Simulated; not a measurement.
# Sc4N4, a composed functional: a self-consistent calculation at fixed positions

Program: an electronic-structure code (development build), plane waves with its own PAW datasets. The cell is strained, with displaced atoms. It was generated, and needn't be a real material.

## Input

Lengths are in Å, energies in eV and positions fractional. Keys for the starting density, mixing and convergence are left out.

```yaml
crystal:
  lattice:
    - [-2.118608, -0.05847, 2.199999]
    - [2.073535, -4.176481, 2.271867]
    - [2.409705, 4.39571, 2.374156]
  atoms:
    - { symbol: Sc, position: [0.00602, 0.994129, 0.983281] }
    - { symbol: Sc, position: [0.997548, 0.502747, 0.499933] }
    - { symbol: Sc, position: [0.490334, 0.999093, 0.491029] }
    - { symbol: Sc, position: [0.504002, 0.504872, 0.999052] }
    - { symbol: "N", position: [0.984951, 0.267761, 0.762596] }
    - { symbol: "N", position: [0.988487, 0.72525, 0.235184] }
    - { symbol: "N", position: [0.474183, 0.243546, 0.251076] }
    - { symbol: "N", position: [0.51098, 0.749613, 0.747384] }
kpoints:
  mp_grid: { grid: [6, 4, 4], shift: [0.0, 0.5, 0.0] }
magnetization:
  spin_polarized: false
scf:
  occupations: { method: cold, width: 0.0267 }
  lower_state_search: "off"
hamiltonian:
  pseudopotentials: { kind: paw }
  xc:
    exchange: { pbe: { weight: 1.0, kappa: 0.803, mu: 0.2128 } }
    correlation: pbe
basis:
  ecutwfc: 420
```

## Result

- Free energy: -10083.9478 eV per cell, -1260.4935 eV per atom (its zero depends on the PAW datasets)
- Energy extrapolated to zero smearing: -10083.9478 eV per cell
- Valence electrons: 64
- k-points at the start of the run: 48
- Spin: not polarised

Electrons near each atom are the smooth valence density's integral over a sphere (radii in Å: Sc 1.40, N 1.02). The spheres may overlap, only waves up to 11 Å⁻¹ are summed, and the values aren't ionic charges.

| Atom | Electrons |
|---|---|
| Sc 1 | 10.20 |
| Sc 2 | 10.27 |
| Sc 3 | 10.12 |
| Sc 4 | 10.38 |
| N 5 | 5.00 |
| N 6 | 5.00 |
| N 7 | 4.97 |
| N 8 | 5.02 |

Long-wave Fourier components of the smooth valence density, as the integral over the cell of the density times exp(-iG·r), in electrons:

| h k l | d, Å | Re | Im |
|---|---|---|---|
| 0 0 1 | 5.330 | 0.67 | 0.48 |
| 0 1 0 | 4.977 | -1.05 | 0.75 |
| 0 1 -1 | 4.276 | 0.00 | 0.03 |
| 0 1 1 | 3.220 | -0.23 | 0.61 |
| 1 0 0 | 3.050 | 0.03 | -0.10 |
| 0 1 -2 | 2.678 | -0.68 | -1.28 |
| 1 1 0 | 2.665 | -1.64 | -0.85 |
| 0 0 2 | 2.665 | 10.1 | 1.78 |
| 1 0 1 | 2.655 | -0.25 | 1.07 |
| 1 0 -1 | 2.639 | 1.36 | -0.60 |
| 1 -1 0 | 2.541 | -0.29 | -0.89 |
| 0 2 -1 | 2.541 | 1.42 | -0.04 |
| 1 1 -1 | 2.532 | 9.91 | -1.85 |
| 0 2 0 | 2.488 | 9.90 | -0.56 |

This state isn't known to be the ground state.
